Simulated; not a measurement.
# In2F10Ta2, RPBE: a self-consistent calculation at fixed positions

Program: an electronic-structure code (development build), plane waves with its own PAW datasets. The cell is a known structure type with other elements put in, at an estimated volume. It was generated, and needn't be a real material.

## Input

Lengths are in Å, energies in eV and positions fractional. Keys for the starting density, mixing and convergence are left out.

```yaml
crystal:
  lattice:
    - [-10.087541, 0.0, 0.0]
    - [0.0, 0.0, 3.785471]
    - [0.0, 5.207667, 1.892736]
  atoms:
    - { symbol: In, position: [0.75, 0.818, 0.408] }
    - { symbol: In, position: [0.25, 0.226, 0.592] }
    - { symbol: F, position: [0.885, 0.721, 0.658] }
    - { symbol: F, position: [0.115, 0.379, 0.342] }
    - { symbol: F, position: [0.615, 0.721, 0.658] }
    - { symbol: F, position: [0.385, 0.379, 0.342] }
    - { symbol: F, position: [0.75, 0.286, 0.392] }
    - { symbol: F, position: [0.25, 0.678, 0.608] }
    - { symbol: F, position: [0.888, 0.938, 0.124] }
    - { symbol: F, position: [0.112, 0.062, 0.876] }
    - { symbol: F, position: [0.612, 0.938, 0.124] }
    - { symbol: F, position: [0.388, 0.062, 0.876] }
    - { symbol: Ta, position: [0.0, 0.499, 0.0] }
    - { symbol: Ta, position: [0.5, 0.499, 0.0] }
kpoints:
  mp_grid: { grid: [2, 5, 4], shift: [0.5, 0.0, 0.0] }
magnetization:
  spin_polarized: false
scf:
  occupations: { method: fermi_dirac }
  lower_state_search: "off"
hamiltonian:
  pseudopotentials: { kind: paw }
  xc: rpbe
basis:
  ecutwfc: 420
```

## Result

- Free energy: -39199.2114 eV per cell, -2799.9437 eV per atom (its zero depends on the PAW datasets)
- Energy extrapolated to zero smearing: -39198.9331 eV per cell
- Valence electrons: 122
- k-points at the start of the run: 11
- Spin: not polarised

Electrons near each atom are the smooth valence density's integral over a sphere (radii in Å: In 1.40, F 0.96, Ta 1.40). The spheres may overlap, only waves up to 11 Å⁻¹ are summed, and the values aren't ionic charges.

| Atom | Electrons |
|---|---|
| In 1 | 12.85 |
| In 2 | 12.85 |
| F 3 | 6.81 |
| F 4 | 6.81 |
| F 5 | 6.81 |
| F 6 | 6.81 |
| F 7 | 6.93 |
| F 8 | 6.93 |
| F 9 | 6.76 |
| F 10 | 6.76 |
| F 11 | 6.76 |
| F 12 | 6.76 |
| Ta 13 | 11.01 |
| Ta 14 | 11.01 |

Long-wave Fourier components of the smooth valence density, as its integral over the cell times exp(-iG·r), in electrons:

| h k l | d, Å | Re | Im |
|---|---|---|---|
| 0 0 1 | 5.208 | -3.29 | 0.00 |
| 2 0 0 | 5.044 | -6.42 | 0.00 |
| 1 0 1 | 4.627 | 16.3 | 0.00 |
| 1 0 -1 | 4.627 | -16.3 | 0.00 |
| 2 0 1 | 3.623 | 40.3 | 0.00 |
| 2 0 -1 | 3.623 | 40.3 | 0.00 |
| 0 1 0 | 3.558 | -3.87 | 2.29 |
| 0 1 1 | 3.558 | -3.87 | 2.29 |
| 1 1 0 | 3.355 | -22.9 | 7.55 |
| 1 -1 0 | 3.355 | 22.9 | 7.55 |
| 1 1 1 | 3.355 | 22.9 | -7.55 |
| 1 -1 -1 | 3.355 | -22.9 | -7.55 |
| 2 1 0 | 2.907 | -11.3 | 1.28 |
| 2 1 1 | 2.907 | -11.3 | 1.28 |

This state isn't known to be the ground state.
